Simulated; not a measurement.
# PbYb3, a composed functional: a self-consistent calculation at fixed positions

Program: an electronic-structure code (development build), plane waves with its own PAW datasets. The cell is a crystal's, with a point defect. It was generated, and needn't be a real material.

## Input

Lengths are in Å, energies in eV and positions fractional. Keys for the starting density, mixing and convergence are left out.

```yaml
crystal:
  lattice:
    - [4.961513, -0.059888, 0.012869]
    - [-0.059888, 5.065236, -0.015067]
    - [0.012869, -0.015067, 4.916558]
  atoms:
    - { symbol: Pb, position: [0.003377, 0.977375, 0.978208] }
    - { symbol: Yb, position: [0.964659, 0.499269, 0.490162] }
    - { symbol: Yb, position: [0.505153, 0.996651, 0.479048] }
    - { symbol: Yb, position: [0.503587, 0.495135, 0.009409] }
kpoints:
  mp_grid: { grid: [4, 4, 4], shift: [0.0, 0.0, 0.5] }
magnetization:
  spin_polarized: false
scf:
  occupations: { method: methfessel_paxton, width: 0.143 }
  lower_state_search: "off"
hamiltonian:
  pseudopotentials: { kind: paw }
  xc: { exchange: { rpbe: 0.48, slater: 0.52 }, correlation: lyp }
basis:
  ecutwfc: 420
```

## Result

- Free energy: -52568.2374 eV per cell, -13142.0594 eV per atom (its zero depends on the PAW datasets)
- Energy extrapolated to zero smearing: -52568.2877 eV per cell
- Valence electrons: 86
- k-points at the start of the run: 32
- Spin: not polarised

Electrons near each atom are the smooth valence density's integral over a sphere (radii in Å: Pb 1.40, Yb 1.40). The spheres may overlap, only waves up to 11 Å⁻¹ are summed, and the values aren't ionic charges.

| Atom | Electrons |
|---|---|
| Pb 1 | 12.12 |
| Yb 2 | 22.06 |
| Yb 3 | 22.05 |
| Yb 4 | 22.06 |

Long-wave Fourier components of the smooth valence density, as its integral over the cell times exp(-iG·r), in electrons:

| h k l | d, Å | Re | Im |
|---|---|---|---|
| 0 1 0 | 5.064 | -9.58 | 1.28 |
| 1 0 0 | 4.960 | -9.95 | 5.40 |
| 0 0 1 | 4.916 | -9.40 | -3.65 |
| 1 -1 0 | 3.587 | -8.74 | -5.35 |
| 0 1 -1 | 3.538 | -8.90 | -0.61 |
| 0 1 1 | 3.517 | -9.21 | 1.40 |
| 1 1 0 | 3.502 | -8.64 | -2.61 |
| 1 0 1 | 3.501 | -8.41 | -0.76 |
| 1 0 -1 | 3.483 | -9.15 | -7.77 |
| 1 -1 1 | 2.909 | 54.8 | 3.71 |
| 1 -1 -1 | 2.887 | 54.5 | -2.48 |
| 1 1 -1 | 2.853 | 54.4 | 1.29 |
| 1 1 1 | 2.852 | 53.8 | 7.42 |
| 0 2 0 | 2.532 | 50.0 | 3.36 |

This state isn't known to be the ground state.
